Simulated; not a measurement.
# Re4O8, PBE: a self-consistent calculation at fixed positions

Program: an electronic-structure code (development build), plane waves with its own PAW datasets. The cell matches entry 9009092 of the Crystallography Open Database, at 1.043 times its volume per atom.

## Input

Lengths are in Å, energies in eV and positions fractional. Keys for the starting density, mixing and convergence are left out.

```yaml
crystal:
  lattice:
    - [4.877861, 0.0, 0.0]
    - [0.0, 5.723631, 0.0]
    - [0.0, 0.0, 4.66619]
  atoms:
    - { symbol: Re, position: [0.0, 0.11, 0.25] }
    - { symbol: Re, position: [0.5, 0.39, 0.75] }
    - { symbol: Re, position: [0.0, 0.89, 0.75] }
    - { symbol: Re, position: [0.5, 0.61, 0.25] }
    - { symbol: O, position: [0.25, 0.36, 0.125] }
    - { symbol: O, position: [0.25, 0.14, 0.625] }
    - { symbol: O, position: [0.75, 0.14, 0.875] }
    - { symbol: O, position: [0.75, 0.36, 0.375] }
    - { symbol: O, position: [0.75, 0.64, 0.875] }
    - { symbol: O, position: [0.75, 0.86, 0.375] }
    - { symbol: O, position: [0.25, 0.86, 0.125] }
    - { symbol: O, position: [0.25, 0.64, 0.625] }
kpoints:
  mp_grid: { grid: [4, 3, 4], shift: [0.5, 0.5, 0.5] }
magnetization:
  spin_polarized: false
scf:
  occupations: { method: fermi_dirac }
  lower_state_search: "off"
hamiltonian:
  pseudopotentials: { kind: paw }
  xc: pbe
basis:
  ecutwfc: 420
```

## Result

- Free energy: -48008.5800 eV per cell, -4000.7150 eV per atom (its zero depends on the PAW datasets)
- Energy extrapolated to zero smearing: -48008.5197 eV per cell
- Valence electrons: 108
- k-points at the start of the run: 8
- Spin: not polarised

Electrons near each atom are the smooth valence density's integral over a sphere (radii in Å: Re 1.40, O 0.95). The spheres may overlap, only waves up to 11 Å⁻¹ are summed, and the values aren't ionic charges.

| Atom | Electrons |
|---|---|
| Re 1 | 14.26 |
| Re 2 | 14.26 |
| Re 3 | 14.26 |
| Re 4 | 14.26 |
| O 5 | 5.78 |
| O 6 | 5.78 |
| O 7 | 5.78 |
| O 8 | 5.78 |
| O 9 | 5.78 |
| O 10 | 5.78 |
| O 11 | 5.78 |
| O 12 | 5.78 |

Long-wave Fourier components of the smooth valence density, as its integral over the cell times exp(-iG·r), in electrons:

| h k l | d, Å | Re | Im |
|---|---|---|---|
| 1 1 0 | 3.712 | 30.1 | 0.00 |
| 1 -1 0 | 3.712 | 30.1 | 0.00 |
| 1 1 1 | 2.905 | -19.8 | 0.00 |
| 1 1 -1 | 2.905 | 19.8 | 0.00 |
| 1 -1 1 | 2.905 | 19.8 | 0.00 |
| 1 -1 -1 | 2.905 | -19.8 | 0.00 |
| 0 2 0 | 2.862 | -0.33 | 0.00 |
| 0 2 1 | 2.439 | -3.85 | 0.00 |
| 0 2 -1 | 2.439 | 3.85 | 0.00 |
| 2 0 0 | 2.439 | -4.51 | 0.00 |
| 0 0 2 | 2.333 | -23.4 | 0.00 |
| 1 2 1 | 2.182 | 18.5 | 0.00 |
| 1 2 -1 | 2.182 | 18.5 | 0.00 |
| 1 -2 1 | 2.182 | -18.5 | 0.00 |

This state isn't known to be the ground state.
